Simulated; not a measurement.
# GdCd, revPBE: a self-consistent calculation at fixed positions

Program: an electronic-structure code (development build), plane waves with its own PAW datasets. The cell is a known structure type with other elements put in, then strained and with its atoms displaced. It was generated, and needn't be a real material.

## Input

Lengths are in Å, energies in eV and positions fractional. Keys for the starting density, mixing and convergence are left out.

```yaml
crystal:
  lattice:
    - [0.024077, 2.835368, 2.852219]
    - [2.864842, 0.011552, 2.864744]
    - [2.84764, 2.83069, 0.028754]
  atoms:
    - { symbol: Gd, position: [0.022079, 0.070857, 0.946542] }
    - { symbol: Cd, position: [0.48311, 0.542724, 0.530431] }
kpoints:
  mp_grid: { grid: [6, 6, 6], shift: [0.0, 0.5, 0.5] }
magnetization:
  spin_polarized: false
scf:
  occupations: { method: fermi_dirac }
  lower_state_search: "off"
hamiltonian:
  pseudopotentials: { kind: paw }
  xc: revpbe
basis:
  ecutwfc: 420
```

## Result

- Free energy: -17591.8203 eV per cell, -8795.9102 eV per atom (its zero depends on the PAW datasets)
- Energy extrapolated to zero smearing: -17591.4002 eV per cell
- Valence electrons: 38
- k-points at the start of the run: 108
- Spin: not polarised

Electrons near each atom are the smooth valence density's integral over a sphere (radii in Å: Gd 1.40, Cd 1.40). The spheres may overlap, only waves up to 11 Å⁻¹ are summed, and the values aren't ionic charges.

| Atom | Electrons |
|---|---|
| Gd 1 | 16.06 |
| Cd 2 | 19.12 |

Long-wave Fourier components of the smooth valence density, as its integral over the cell times exp(-iG·r), in electrons:

| h k l | d, Å | Re | Im |
|---|---|---|---|
| 1 1 1 | 3.302 | -2.37 | 2.16 |
| 0 1 0 | 3.284 | -3.51 | -1.11 |
| 1 0 0 | 3.265 | -2.94 | -3.08 |
| 0 0 1 | 3.258 | -3.28 | 6.45 |
| 0 1 1 | 2.844 | 21.5 | -6.83 |
| 1 1 0 | 2.844 | 21.1 | -7.59 |
| 1 0 1 | 2.827 | 22.6 | 0.85 |
| 1 2 1 | 2.026 | 12.8 | -9.78 |
| 2 1 1 | 2.011 | 15.2 | -4.80 |
| 1 1 2 | 2.007 | 14.6 | -4.17 |
| 1 -1 0 | 2.003 | 14.9 | 5.37 |
| 0 1 -1 | 1.999 | 13.9 | -5.41 |
| 1 0 -1 | 1.996 | 14.7 | -0.37 |
| 2 2 1 | 1.724 | -3.01 | -0.07 |

This state isn't known to be the ground state.
